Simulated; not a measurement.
# O4C4H2Li2, PBE: a self-consistent calculation at fixed positions

Program: an electronic-structure code (development build), plane waves with its own PAW datasets. The cell is strained, with displaced atoms. It was generated, and needn't be a real material.

## Input

Lengths are in Å, energies in eV and positions fractional. Keys for the starting density, mixing and convergence are left out.

```yaml
crystal:
  lattice:
    - [3.375852, 0.017916, 0.013786]
    - [1.004196, 4.809544, 0.002844]
    - [0.484512, 1.645759, 7.253333]
  atoms:
    - { symbol: O, position: [0.898285, 0.813575, 0.719982] }
    - { symbol: O, position: [0.098787, 0.182058, 0.281091] }
    - { symbol: O, position: [0.595783, 0.273226, 0.642899] }
    - { symbol: O, position: [0.402574, 0.730243, 0.352851] }
    - { symbol: C, position: [0.803236, 0.065384, 0.748805] }
    - { symbol: C, position: [0.197581, 0.935087, 0.247531] }
    - { symbol: C, position: [0.921971, 0.111769, 0.933244] }
    - { symbol: C, position: [0.086533, 0.891139, 0.065734] }
    - { symbol: H, position: [0.857474, 0.331478, 0.941216] }
    - { symbol: H, position: [0.146829, 0.67491, 0.049634] }
    - { symbol: Li, position: [0.452685, 0.676481, 0.621546] }
    - { symbol: Li, position: [0.54202, 0.33286, 0.371832] }
kpoints:
  mp_grid: { grid: [5, 4, 3], shift: [0.0, 0.5, 0.0] }
magnetization:
  spin_polarized: false
scf:
  occupations: { method: fermi_dirac }
  lower_state_search: "off"
hamiltonian:
  pseudopotentials: { kind: paw }
  xc: pbe
basis:
  ecutwfc: 420
```

## Result

- Free energy: -3717.3118 eV per cell, -309.7760 eV per atom (its zero depends on the PAW datasets)
- Energy extrapolated to zero smearing: -3717.3118 eV per cell
- Valence electrons: 48
- k-points at the start of the run: 30
- Spin: not polarised

Electrons near each atom are the smooth valence density's integral over a sphere (radii in Å: O 0.95, C 1.06, H 0.66, Li 1.40). The spheres may overlap, only waves up to 11 Å⁻¹ are summed, and the values aren't ionic charges.

| Atom | Electrons |
|---|---|
| O 1 | 5.96 |
| O 2 | 5.98 |
| O 3 | 6.00 |
| O 4 | 6.03 |
| C 5 | 5.57 |
| C 6 | 5.71 |
| C 7 | 4.61 |
| C 8 | 4.65 |
| H 9 | 0.89 |
| H 10 | 0.89 |
| Li 11 | 3.48 |
| Li 12 | 3.50 |

Long-wave Fourier components of the smooth valence density, as its integral over the cell times exp(-iG·r), in electrons:

| h k l | d, Å | Re | Im |
|---|---|---|---|
| 0 0 1 | 7.252 | -4.61 | -0.10 |
| 0 1 0 | 4.686 | 10.3 | 0.10 |
| 0 1 1 | 4.404 | 5.56 | -0.09 |
| 0 0 2 | 3.626 | -11.7 | -0.03 |
| 0 1 -1 | 3.591 | 4.68 | 0.16 |
| 1 0 0 | 3.300 | 2.97 | -0.17 |
| 0 1 2 | 3.234 | -4.20 | -0.18 |
| 1 0 1 | 3.030 | -3.50 | 0.00 |
| 1 1 0 | 2.994 | 14.7 | -0.32 |
| 1 0 -1 | 2.978 | 23.9 | -0.27 |
| 1 1 1 | 2.940 | -14.6 | -0.40 |
| 1 1 -1 | 2.621 | 12.2 | 0.14 |
| 0 1 -2 | 2.603 | -4.74 | -0.05 |
| 1 1 2 | 2.517 | 7.94 | 0.00 |

This state isn't known to be the ground state.
